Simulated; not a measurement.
# B4Ru2, PBEsol: a self-consistent calculation at fixed positions

Program: an electronic-structure code (development build), plane waves with its own PAW datasets. The cell is strained, with displaced atoms. It was generated, and needn't be a real material.

## Input

Lengths are in Å, energies in eV and positions fractional. Keys for the starting density, mixing and convergence are left out.

```yaml
crystal:
  lattice:
    - [4.636229, -0.072148, 0.009041]
    - [-0.0445, 2.940921, -0.045509]
    - [0.007873, -0.064252, 4.075238]
  atoms:
    - { symbol: B, position: [0.045439, 0.274119, 0.635241] }
    - { symbol: B, position: [0.423372, 0.218541, 0.637019] }
    - { symbol: B, position: [0.546691, 0.751455, 0.374997] }
    - { symbol: B, position: [0.91845, 0.752939, 0.346916] }
    - { symbol: Ru, position: [0.240017, 0.2696, 0.141565] }
    - { symbol: Ru, position: [0.742937, 0.729779, 0.870779] }
kpoints:
  mp_grid: { grid: [4, 6, 5], shift: [0.5, 0.5, 0.5] }
magnetization:
  spin_polarized: false
scf:
  occupations: { method: methfessel_paxton, width: 0.2735 }
  lower_state_search: "off"
hamiltonian:
  pseudopotentials: { kind: paw }
  xc: pbesol
basis:
  ecutwfc: 420
```

## Result

- Free energy: -12245.0044 eV per cell, -2040.8341 eV per atom (its zero depends on the PAW datasets)
- Energy extrapolated to zero smearing: -12245.0067 eV per cell
- Valence electrons: 44
- k-points at the start of the run: 60
- Spin: not polarised

Electrons near each atom are the smooth valence density's integral over a sphere (radii in Å: B 1.15, Ru 1.40). The spheres may overlap, only waves up to 11 Å⁻¹ are summed, and the values aren't ionic charges.

| Atom | Electrons |
|---|---|
| B 1 | 3.18 |
| B 2 | 3.22 |
| B 3 | 3.28 |
| B 4 | 3.25 |
| Ru 5 | 15.63 |
| Ru 6 | 15.64 |

Long-wave Fourier components of the smooth valence density, as its integral over the cell times exp(-iG·r), in electrons:

| h k l | d, Å | Re | Im |
|---|---|---|---|
| 1 0 0 | 4.635 | 0.20 | 0.09 |
| 0 0 1 | 4.074 | 10.7 | -0.66 |
| 1 0 1 | 3.065 | -12.8 | -0.18 |
| 1 0 -1 | 3.055 | 13.3 | 1.37 |
| 0 1 0 | 2.939 | -2.28 | 0.05 |
| 1 -1 0 | 2.517 | 17.0 | 0.94 |
| 1 1 0 | 2.448 | -17.0 | -1.04 |
| 0 1 -1 | 2.419 | 7.35 | 0.42 |
| 0 1 1 | 2.349 | -9.68 | 0.48 |
| 2 0 0 | 2.317 | -12.1 | -1.07 |
| 1 -1 1 | 2.169 | 9.29 | -0.25 |
| 1 1 -1 | 2.121 | -8.60 | -0.59 |
| 1 -1 -1 | 2.115 | 6.40 | 0.69 |
| 1 1 1 | 2.076 | -6.07 | -0.06 |

This state isn't known to be the ground state.
